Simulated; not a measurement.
# Si2Ba, r2SCAN: a self-consistent calculation at fixed positions

Program: an electronic-structure code (development build), plane waves with its own PAW datasets. The cell matches entry 1529990 of the Crystallography Open Database, at 1.047 times its volume per atom.

## Input

Lengths are in Å, energies in eV and positions fractional. Keys for the starting density, mixing and convergence are left out.

```yaml
crystal:
  lattice:
    - [4.4582998, 0.0, 0.0]
    - [-2.2291499, 3.86099933, 0.0]
    - [0.0, 0.0, 4.90514533]
  atoms:
    - { symbol: Si, position: [0.3333, 0.6667, 0.5] }
    - { symbol: Si, position: [0.6666, 0.3333, 0.5] }
    - { symbol: Ba, position: [0.0, 0.0, 0.0] }
kpoints:
  mp_grid: { grid: [5, 5, 4], shift: [0.0, 0.0, 0.0] }
magnetization:
  spin_polarized: false
scf:
  occupations: { method: fermi_dirac }
  lower_state_search: "off"
hamiltonian:
  pseudopotentials: { kind: paw }
  xc: r2scan
basis:
  ecutwfc: 500
```

## Result

- Free energy: -7243.6364 eV per cell, -2414.5455 eV per atom (its zero depends on the PAW datasets)
- Energy extrapolated to zero smearing: -7243.6117 eV per cell
- Valence electrons: 18
- k-points at the start of the run: 27
- Spin: not polarised

Electrons near each atom are the smooth valence density's integral over a sphere (radii in Å: Si 1.40, Ba 1.40). The spheres may overlap, only waves up to 11 Å⁻¹ are summed, and the values aren't ionic charges.

| Atom | Electrons |
|---|---|
| Si 1 | 3.14 |
| Si 2 | 3.14 |
| Ba 3 | 7.37 |

Long-wave Fourier components of the smooth valence density, as the integral over the cell of the density times exp(-iG·r), in electrons:

| h k l | d, Å | Re | Im |
|---|---|---|---|
| 0 0 1 | 4.905 | 1.36 | 0.00 |
| 1 0 0 | 3.861 | 3.06 | 0.00 |
| 1 -1 0 | 3.861 | 3.06 | 0.00 |
| 0 1 0 | 3.861 | 3.06 | 0.00 |
| 1 0 1 | 3.034 | 4.55 | 0.00 |
| 1 0 -1 | 3.034 | 4.55 | 0.00 |
| 1 -1 1 | 3.034 | 4.55 | 0.00 |
| 1 -1 -1 | 3.034 | 4.55 | 0.00 |
| 0 1 1 | 3.034 | 4.55 | 0.00 |
| 0 1 -1 | 3.034 | 4.55 | 0.00 |
| 0 0 2 | 2.453 | 2.72 | 0.00 |
| 2 -1 0 | 2.229 | 1.99 | 0.00 |
| 1 1 0 | 2.229 | 1.99 | 0.00 |
| 1 -2 0 | 2.229 | 1.99 | 0.00 |

This state isn't known to be the ground state.
